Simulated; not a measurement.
# Cu2Ir4S8, r2SCAN: a self-consistent calculation at fixed positions

Program: an electronic-structure code (development build), plane waves with its own PAW datasets. The cell matches entry 9009940 of the Crystallography Open Database, at 1.006 times its volume per atom.

## Input

Lengths are in Å, energies in eV and positions fractional. Keys for the starting density, mixing and convergence are left out.

```yaml
crystal:
  lattice:
    - [0.0, 6.878654, 0.0]
    - [6.878654, 0.0, 0.0]
    - [3.439327, 3.439327, -5.023186]
  atoms:
    - { symbol: Cu, position: [0.0, 0.0, 0.0] }
    - { symbol: Cu, position: [0.75, 0.25, 0.5] }
    - { symbol: Ir, position: [0.875, 0.625, 0.75] }
    - { symbol: Ir, position: [0.375, 0.625, 0.25] }
    - { symbol: Ir, position: [0.375, 0.625, 0.75] }
    - { symbol: Ir, position: [0.375, 0.125, 0.25] }
    - { symbol: S, position: [0.629, 0.391, 0.218] }
    - { symbol: S, position: [0.141, 0.403, 0.718] }
    - { symbol: S, position: [0.153, 0.391, 0.218] }
    - { symbol: S, position: [0.141, 0.879, 0.718] }
    - { symbol: S, position: [0.121, 0.859, 0.282] }
    - { symbol: S, position: [0.609, 0.371, 0.782] }
    - { symbol: S, position: [0.597, 0.859, 0.282] }
    - { symbol: S, position: [0.609, 0.847, 0.782] }
kpoints:
  mp_grid: { grid: [3, 3, 4], shift: [0.5, 0.5, 0.0] }
magnetization:
  spin_polarized: false
scf:
  occupations: { method: gaussian, width: 0.0212 }
  lower_state_search: "off"
hamiltonian:
  pseudopotentials: { kind: paw }
  xc: r2scan
basis:
  ecutwfc: 500
```

## Result

- Free energy: -68310.6856 eV per cell, -4879.3347 eV per atom (its zero depends on the PAW datasets)
- Energy extrapolated to zero smearing: -68310.6833 eV per cell
- Valence electrons: 154
- k-points at the start of the run: 14
- Spin: not polarised

Electrons near each atom are the smooth valence density's integral over a sphere (radii in Å: Cu 1.40, Ir 1.40, S 1.32). The spheres may overlap, only waves up to 11 Å⁻¹ are summed, and the values aren't ionic charges.

| Atom | Electrons |
|---|---|
| Cu 1 | 18.76 |
| Cu 2 | 18.76 |
| Ir 3 | 16.29 |
| Ir 4 | 16.30 |
| Ir 5 | 16.30 |
| Ir 6 | 16.29 |
| S 7 | 5.61 |
| S 8 | 5.61 |
| S 9 | 5.61 |
| S 10 | 5.61 |
| S 11 | 5.61 |
| S 12 | 5.61 |
| S 13 | 5.61 |
| S 14 | 5.61 |

Long-wave Fourier components of the smooth valence density, as its integral over the cell times exp(-iG·r), in electrons:

| h k l | d, Å | Re | Im |
|---|---|---|---|
| 0 1 0 | 5.676 | -5.31 | 5.31 |
| 0 1 1 | 5.676 | -5.31 | -5.31 |
| 1 0 0 | 5.676 | -5.31 | -5.31 |
| 1 0 1 | 5.676 | -5.31 | 5.31 |
| 1 1 0 | 3.494 | 31.3 | 0.00 |
| 1 1 2 | 3.494 | 31.3 | 0.00 |
| 1 -1 1 | 3.494 | 31.3 | 0.00 |
| 1 -1 -1 | 3.494 | 31.3 | 0.00 |
| 0 2 1 | 3.439 | 30.9 | 0.00 |
| 2 0 1 | 3.439 | 30.9 | 0.00 |
| 0 1 2 | 3.011 | 27.1 | -27.1 |
| 0 1 -1 | 3.011 | 27.1 | 27.1 |
| 1 0 2 | 3.011 | 27.1 | 27.1 |
| 1 0 -1 | 3.011 | 27.1 | -27.1 |

This state isn't known to be the ground state.
